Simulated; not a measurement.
# K2Au4O8, a composed functional: a self-consistent calculation at fixed positions

Program: an electronic-structure code (development build), plane waves with its own PAW datasets. The cell is a slab in vacuum. It was generated, and needn't be a real material.

## Input

Lengths are in Å, energies in eV and positions fractional. Keys for the starting density, mixing and convergence are left out.

```yaml
crystal:
  lattice:
    - [6.335365, 0.0, 0.0]
    - [3.16874, -5.985202, 0.0]
    - [0.0, 0.0, 21.91631612]
  atoms:
    - { symbol: K, position: [0.990726, 0.835148, 0.52842291] }
    - { symbol: K, position: [0.59999, 0.535383, 0.58277907] }
    - { symbol: Au, position: [0.259519, 0.191243, 0.55716682] }
    - { symbol: Au, position: [0.957432, 0.417952, 0.43868194] }
    - { symbol: Au, position: [0.443672, 0.875124, 0.43666679] }
    - { symbol: Au, position: [0.440023, 0.385775, 0.44403808] }
    - { symbol: O, position: [0.992271, 0.454418, 0.51496743] }
    - { symbol: O, position: [0.788877, 0.763954, 0.44470876] }
    - { symbol: O, position: [0.470425, 0.124398, 0.3878389] }
    - { symbol: O, position: [0.031154, 0.122068, 0.6121611] }
    - { symbol: O, position: [0.559314, 0.92324, 0.60461226] }
    - { symbol: O, position: [0.064122, 0.062035, 0.44891893] }
    - { symbol: O, position: [0.411554, 0.638826, 0.49788018] }
    - { symbol: O, position: [0.547138, 0.221125, 0.52237593] }
kpoints:
  mp_grid: { grid: [3, 3, 1], shift: [0.0, 0.0, 0.0] }
magnetization:
  spin_polarized: false
scf:
  occupations: { method: fermi_dirac }
  lower_state_search: "off"
hamiltonian:
  pseudopotentials: { kind: paw }
  xc: { exchange: pbe, correlation: lda }
efield:
  axis: 3
  dipole_correction: true
  amplitude: -0.284
basis:
  ecutwfc: 420
```

## Result

- Free energy: -60667.9791 eV per cell, -4333.4271 eV per atom (its zero depends on the PAW datasets)
- Energy extrapolated to zero smearing: -60667.7380 eV per cell
- Valence electrons: 142
- k-points at the start of the run: 5
- Spin: not polarised

Electrons near each atom are the smooth valence density's integral over a sphere (radii in Å: K 1.40, Au 1.40, O 0.95). The spheres may overlap, only waves up to 11 Å⁻¹ are summed, and the values aren't ionic charges.

| Atom | Electrons |
|---|---|
| K 1 | 7.96 |
| K 2 | 8.00 |
| Au 3 | 17.87 |
| Au 4 | 18.28 |
| Au 5 | 17.90 |
| Au 6 | 17.92 |
| O 7 | 5.84 |
| O 8 | 5.59 |
| O 9 | 5.47 |
| O 10 | 5.37 |
| O 11 | 5.35 |
| O 12 | 5.47 |
| O 13 | 5.63 |
| O 14 | 5.55 |

Long-wave Fourier components of the smooth valence density, as its integral over the cell times exp(-iG·r), in electrons:

| h k l | d, Å | Re | Im |
|---|---|---|---|
| 0 0 1 | 21.916 | -129 | -7.06 |
| 0 0 2 | 10.958 | 95.4 | 14.0 |
| 0 0 3 | 7.305 | -51.3 | -20.2 |
| 0 1 0 | 5.985 | -1.36 | -19.1 |
| 0 1 1 | 5.774 | 5.07 | 22.0 |
| 0 1 -1 | 5.774 | 1.52 | 11.6 |
| 1 1 0 | 5.600 | -25.6 | -17.8 |
| 1 0 0 | 5.599 | -17.4 | -16.5 |
| 0 0 4 | 5.479 | 9.54 | 24.3 |
| 1 1 1 | 5.426 | 25.1 | 18.7 |
| 1 1 -1 | 5.426 | 20.0 | 11.5 |
| 1 0 1 | 5.425 | 15.2 | 20.4 |
| 1 0 -1 | 5.425 | 14.3 | 10.7 |
| 0 1 2 | 5.253 | -11.6 | -19.8 |

This state isn't known to be the ground state.
